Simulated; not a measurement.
# CaPrAu2Bi2, PBE: a self-consistent calculation at fixed positions

Program: an electronic-structure code (development build), plane waves with its own PAW datasets. The cell is a crystal's, with a point defect. It was generated, and needn't be a real material.

## Input

Lengths are in Å, energies in eV and positions fractional. Keys for the starting density, mixing and convergence are left out.

```yaml
crystal:
  lattice:
    - [-7.006842, 3.483383, 3.597329]
    - [3.431064, 0.027558, 3.425057]
    - [3.477729, 3.451107, -0.019108]
  atoms:
    - { symbol: Ca, position: [0.98191, 0.945064, 0.048551] }
    - { symbol: Pr, position: [0.486463, 0.447805, 0.560247] }
    - { symbol: Au, position: [0.126179, 0.360405, 0.412654] }
    - { symbol: Au, position: [0.639022, 0.905234, 0.857644] }
    - { symbol: Bi, position: [0.213069, 0.733533, 0.737225] }
    - { symbol: Bi, position: [0.765969, 0.282287, 0.201003] }
kpoints:
  mp_grid: { grid: [3, 4, 4], shift: [0.5, 0.5, 0.0] }
magnetization:
  spin_polarized: false
scf:
  occupations: { method: fermi_dirac }
  lower_state_search: "off"
hamiltonian:
  pseudopotentials: { kind: paw }
  xc: pbe
basis:
  ecutwfc: 420
```

## Result

- Free energy: -59845.9066 eV per cell, -9974.3178 eV per atom (its zero depends on the PAW datasets)
- Energy extrapolated to zero smearing: -59845.6474 eV per cell
- Valence electrons: 91
- k-points at the start of the run: 24
- Spin: not polarised

Electrons near each atom are the smooth valence density's integral over a sphere (radii in Å: Ca 1.40, Pr 1.40, Au 1.40, Bi 1.40). The spheres may overlap, only waves up to 11 Å⁻¹ are summed, and the values aren't ionic charges.

| Atom | Electrons |
|---|---|
| Ca 1 | 8.56 |
| Pr 2 | 10.46 |
| Au 3 | 17.97 |
| Au 4 | 17.96 |
| Bi 5 | 12.93 |
| Bi 6 | 12.95 |

Long-wave Fourier components of the smooth valence density, as its integral over the cell times exp(-iG·r), in electrons:

| h k l | d, Å | Re | Im |
|---|---|---|---|
| 1 0 0 | 8.128 | 3.17 | 1.34 |
| 1 -1 -1 | 4.166 | -2.00 | -1.74 |
| 0 0 1 | 4.159 | -1.77 | 5.16 |
| 0 1 0 | 4.136 | -1.40 | -3.06 |
| 2 0 0 | 4.064 | -7.57 | -28.4 |
| 1 0 -1 | 4.017 | -6.64 | 37.0 |
| 0 1 1 | 3.989 | -2.35 | 25.4 |
| 1 -1 0 | 3.946 | -6.11 | 22.6 |
| 2 -1 -1 | 3.478 | 4.08 | 1.96 |
| 1 1 0 | 3.472 | 3.35 | 8.29 |
| 1 0 1 | 3.452 | 4.21 | 4.36 |
| 2 0 -1 | 3.221 | -11.7 | 4.74 |
| 1 1 1 | 3.189 | -3.68 | 0.12 |
| 2 -1 0 | 3.159 | -1.99 | -1.41 |

This state isn't known to be the ground state.
